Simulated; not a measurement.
# Ti2S4Li2, r2SCAN: a self-consistent calculation at fixed positions

Program: an electronic-structure code (development build), plane waves with its own PAW datasets. The cell is strained, with displaced atoms. It was generated, and needn't be a real material.

## Input

Lengths are in Å, energies in eV and positions fractional. Keys for the starting density, mixing and convergence are left out.

```yaml
crystal:
  lattice:
    - [5.394908, 3.227453, 0.188297]
    - [-1.715618, 3.084239, -0.090151]
    - [2.088707, 3.113418, 6.116645]
  atoms:
    - { symbol: Ti, position: [0.996807, 0.956793, 0.001963] }
    - { symbol: Ti, position: [0.524825, 0.554058, 0.958303] }
    - { symbol: S, position: [0.062161, 0.325834, 0.211354] }
    - { symbol: S, position: [0.492407, 0.889303, 0.269866] }
    - { symbol: S, position: [0.503799, 0.116095, 0.762578] }
    - { symbol: S, position: [0.012935, 0.659626, 0.719219] }
    - { symbol: Li, position: [0.269275, 0.259158, 0.509256] }
    - { symbol: Li, position: [0.706399, 0.795186, 0.523183] }
kpoints:
  mp_grid: { grid: [4, 5, 3], shift: [0.0, 0.0, 0.0] }
magnetization:
  spin_polarized: false
scf:
  occupations: { method: tetrahedron }
  lower_state_search: "off"
hamiltonian:
  pseudopotentials: { kind: paw }
  xc: r2scan
basis:
  ecutwfc: 500
```

## Result

- Free energy: -9052.9014 eV per cell, -1131.6127 eV per atom (its zero depends on the PAW datasets)
- Valence electrons: 54
- k-points at the start of the run: 31
- Spin: not polarised

Electrons near each atom are the smooth valence density's integral over a sphere (radii in Å: Ti 1.40, S 1.32, Li 1.40). The spheres may overlap, only waves up to 11 Å⁻¹ are summed, and the values aren't ionic charges.

| Atom | Electrons |
|---|---|
| Ti 1 | 10.73 |
| Ti 2 | 10.97 |
| S 3 | 5.42 |
| S 4 | 5.35 |
| S 5 | 5.63 |
| S 6 | 5.41 |
| Li 7 | 3.15 |
| Li 8 | 3.02 |

Long-wave Fourier components of the smooth valence density, as the integral over the cell of the density times exp(-iG·r), in electrons:

| h k l | d, Å | Re | Im |
|---|---|---|---|
| 0 0 1 | 6.053 | 15.2 | 3.07 |
| 1 0 1 | 5.720 | -0.58 | -0.91 |
| 1 0 0 | 5.432 | -1.19 | -0.63 |
| 1 0 2 | 3.496 | 0.15 | -5.60 |
| 0 1 0 | 3.433 | 2.29 | 4.51 |
| 0 1 1 | 3.336 | -2.25 | 0.93 |
| 1 0 -1 | 3.300 | 2.94 | 3.09 |
| 2 0 1 | 3.137 | 17.3 | 0.41 |
| 1 1 1 | 3.118 | 9.82 | -0.18 |
| 1 -1 0 | 3.029 | 11.5 | 0.85 |
| 0 0 2 | 3.026 | 6.83 | 1.52 |
| 2 0 2 | 2.860 | 0.75 | 2.88 |
| 1 -1 1 | 2.796 | 16.6 | 0.17 |
| 1 1 0 | 2.790 | 2.67 | -0.36 |

This state isn't known to be the ground state.
